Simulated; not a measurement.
# OsSi15C16, PBE: a self-consistent calculation at fixed positions

Program: an electronic-structure code (development build), plane waves with its own PAW datasets. The cell is a crystal's, with a point defect. It was generated, and needn't be a real material.

## Input

Lengths are in Å, energies in eV and positions fractional. Keys for the starting density, mixing and convergence are left out.

```yaml
crystal:
  lattice:
    - [-4.37736921, 4.37736921, 4.37736921]
    - [4.37736921, -4.37736921, 4.37736921]
    - [4.37736921, 4.37736921, -4.37736921]
  atoms:
    - { symbol: Os, position: [0.0, 0.0, 0.0], spin: 4.0 }
    - { symbol: Si, position: [0.0, 0.25, 0.75] }
    - { symbol: Si, position: [0.0, 0.5, 0.5] }
    - { symbol: Si, position: [0.0, 0.75, 0.25] }
    - { symbol: Si, position: [0.25, 0.0, 0.75] }
    - { symbol: Si, position: [0.25, 0.25, 0.5] }
    - { symbol: Si, position: [0.25, 0.5, 0.25] }
    - { symbol: Si, position: [0.25, 0.75, 0.0] }
    - { symbol: Si, position: [0.5, 0.0, 0.5] }
    - { symbol: Si, position: [0.5, 0.25, 0.25] }
    - { symbol: Si, position: [0.5, 0.5, 0.0] }
    - { symbol: Si, position: [0.5, 0.75, 0.75] }
    - { symbol: Si, position: [0.75, 0.0, 0.25] }
    - { symbol: Si, position: [0.75, 0.25, 0.0] }
    - { symbol: Si, position: [0.75, 0.5, 0.75] }
    - { symbol: Si, position: [0.75, 0.75, 0.5] }
    - { symbol: C, position: [0.25, 0.25, 0.25] }
    - { symbol: C, position: [0.25, 0.5, 0.0] }
    - { symbol: C, position: [0.25, 0.75, 0.75] }
    - { symbol: C, position: [0.25, 0.0, 0.5] }
    - { symbol: C, position: [0.5, 0.25, 0.0] }
    - { symbol: C, position: [0.5, 0.5, 0.75] }
    - { symbol: C, position: [0.5, 0.75, 0.5] }
    - { symbol: C, position: [0.5, 0.0, 0.25] }
    - { symbol: C, position: [0.75, 0.25, 0.75] }
    - { symbol: C, position: [0.75, 0.5, 0.5] }
    - { symbol: C, position: [0.75, 0.75, 0.25] }
    - { symbol: C, position: [0.75, 0.0, 0.0] }
    - { symbol: C, position: [0.0, 0.25, 0.5] }
    - { symbol: C, position: [0.0, 0.5, 0.25] }
    - { symbol: C, position: [0.0, 0.75, 0.0] }
    - { symbol: C, position: [0.0, 0.0, 0.75] }
kpoints:
  mp_grid: { grid: [3, 3, 3], shift: [0.0, 0.0, 0.0] }
magnetization:
  spin_polarized: true
scf:
  occupations: { method: fermi_dirac }
hamiltonian:
  pseudopotentials: { kind: paw }
  xc: pbe
basis:
  ecutwfc: 420
```

## Result

- Free energy: -24938.2758 eV per cell, -779.3211 eV per atom (its zero depends on the PAW datasets)
- Energy extrapolated to zero smearing: -24938.2379 eV per cell
- Valence electrons: 140
- k-points at the start of the run: 4
- Spin: collinear, with every site's spin moment under 0.01 μB

Electrons near each atom are the smooth valence density's integral over a sphere (radii in Å: Os 1.40, Si 1.40, C 1.06). The spheres may overlap, only waves up to 11 Å⁻¹ are summed, and the values aren't ionic charges.

| Atom | Electrons |
|---|---|
| Os 1 | 15.96 |
| Si 2 | 4.48 |
| Si 3 | 4.47 |
| Si 4 | 4.48 |
| Si 5 | 4.48 |
| Si 6 | 4.48 |
| Si 7 | 4.48 |
| Si 8 | 4.48 |
| Si 9 | 4.47 |
| Si 10 | 4.48 |
| Si 11 | 4.47 |
| Si 12 | 4.48 |
| Si 13 | 4.48 |
| Si 14 | 4.48 |
| Si 15 | 4.48 |
| Si 16 | 4.48 |
| C 17 | 4.34 |
| C 18 | 4.22 |
| C 19 | 4.22 |
| C 20 | 4.22 |
| C 21 | 4.22 |
| C 22 | 4.22 |
| C 23 | 4.22 |
| C 24 | 4.22 |
| C 25 | 4.22 |
| C 26 | 4.22 |
| C 27 | 4.22 |
| C 28 | 4.34 |
| C 29 | 4.22 |
| C 30 | 4.22 |
| C 31 | 4.34 |
| C 32 | 4.34 |

Long-wave Fourier components of the smooth valence density, as its integral over the cell times exp(-iG·r), in electrons:

| h k l | d, Å | Re | Im |
|---|---|---|---|
| 0 0 1 | 6.191 | 10.8 | 0.00 |
| 0 1 0 | 6.191 | 10.8 | 0.00 |
| 0 1 -1 | 6.191 | 10.8 | 0.00 |
| 1 0 0 | 6.191 | 10.8 | 0.00 |
| 1 0 -1 | 6.191 | 10.8 | 0.00 |
| 1 -1 0 | 6.191 | 10.8 | 0.00 |
| 1 1 -1 | 4.377 | 9.88 | 0.00 |
| 1 -1 1 | 4.377 | 9.88 | 0.00 |
| 1 -1 -1 | 4.377 | 9.88 | 0.00 |
| 0 1 1 | 3.574 | 9.00 | -0.02 |
| 0 1 -2 | 3.574 | 9.00 | -0.02 |
| 1 0 1 | 3.574 | 9.00 | -0.02 |
| 1 0 -2 | 3.574 | 9.00 | -0.02 |
| 1 -2 0 | 3.574 | 9.00 | -0.02 |

This state isn't known to be the ground state.
